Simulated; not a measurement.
# KSb, RPBE with spin-orbit coupling: a self-consistent calculation at fixed positions

Program: an electronic-structure code (development build), plane waves with its own PAW datasets. The cell is a known structure type with other elements put in, then strained and with its atoms displaced. It was generated, and needn't be a real material.

## Input

Lengths are in Å, energies in eV and positions fractional. Keys for the starting density, mixing and convergence are left out.

```yaml
crystal:
  lattice:
    - [-0.009316, 3.330926, 3.287943]
    - [3.244712, 0.011736, 3.26689]
    - [3.248288, 3.313449, 0.008161]
  atoms:
    - { symbol: K, position: [0.957606, 0.095904, 0.015979] }
    - { symbol: Sb, position: [0.545581, 0.507306, 0.491269] }
kpoints:
  mp_grid: { grid: [5, 5, 5], shift: [0.0, 0.5, 0.0] }
magnetization:
  noncollinear: true
  spin_orbit: true
scf:
  occupations: { method: fermi_dirac, width: 0.0212 }
hamiltonian:
  pseudopotentials: { kind: paw_fr }
  xc: rpbe
basis:
  ecutwfc: 420
```

## Result

- Free energy: -8036.4062 eV per cell, -4018.2031 eV per atom (its zero depends on the PAW datasets)
- Energy extrapolated to zero smearing: -8036.4027 eV per cell
- Valence electrons: 24
- k-points at the start of the run: 63
- Spin: spinor wavefunctions, with every site's spin moment under 0.01 μB

Electrons near each atom are the smooth valence density's integral over a sphere (radii in Å: K 1.40, Sb 1.40). The spheres may overlap, only waves up to 11 Å⁻¹ are summed, and the values aren't ionic charges.

| Atom | Electrons |
|---|---|
| K 1 | 7.95 |
| Sb 2 | 13.02 |

Long-wave Fourier components of the smooth valence density, as its integral over the cell times exp(-iG·r), in electrons:

| h k l | d, Å | Re | Im |
|---|---|---|---|
| 1 0 0 | 3.806 | -4.27 | 4.56 |
| 1 1 1 | 3.791 | -4.64 | 0.33 |
| 0 0 1 | 3.779 | -4.49 | -1.18 |
| 0 1 0 | 3.773 | -5.51 | -2.92 |
| 1 0 1 | 3.316 | 14.7 | -1.31 |
| 1 1 0 | 3.273 | 14.0 | -4.87 |
| 0 1 1 | 3.251 | 13.6 | -3.35 |
| 2 1 1 | 2.340 | 9.67 | -4.38 |
| 1 -1 0 | 2.324 | 9.19 | 1.24 |
| 1 1 2 | 2.320 | 10.0 | -3.46 |
| 0 1 -1 | 2.319 | 10.2 | -2.51 |
| 1 0 -1 | 2.311 | 10.0 | -0.97 |
| 1 2 1 | 2.302 | 8.41 | -5.41 |
| 2 0 1 | 2.000 | -2.37 | 4.15 |

A later search on this cell and these settings reached a state 33 meV per atom lower, so the state above isn't the ground state.
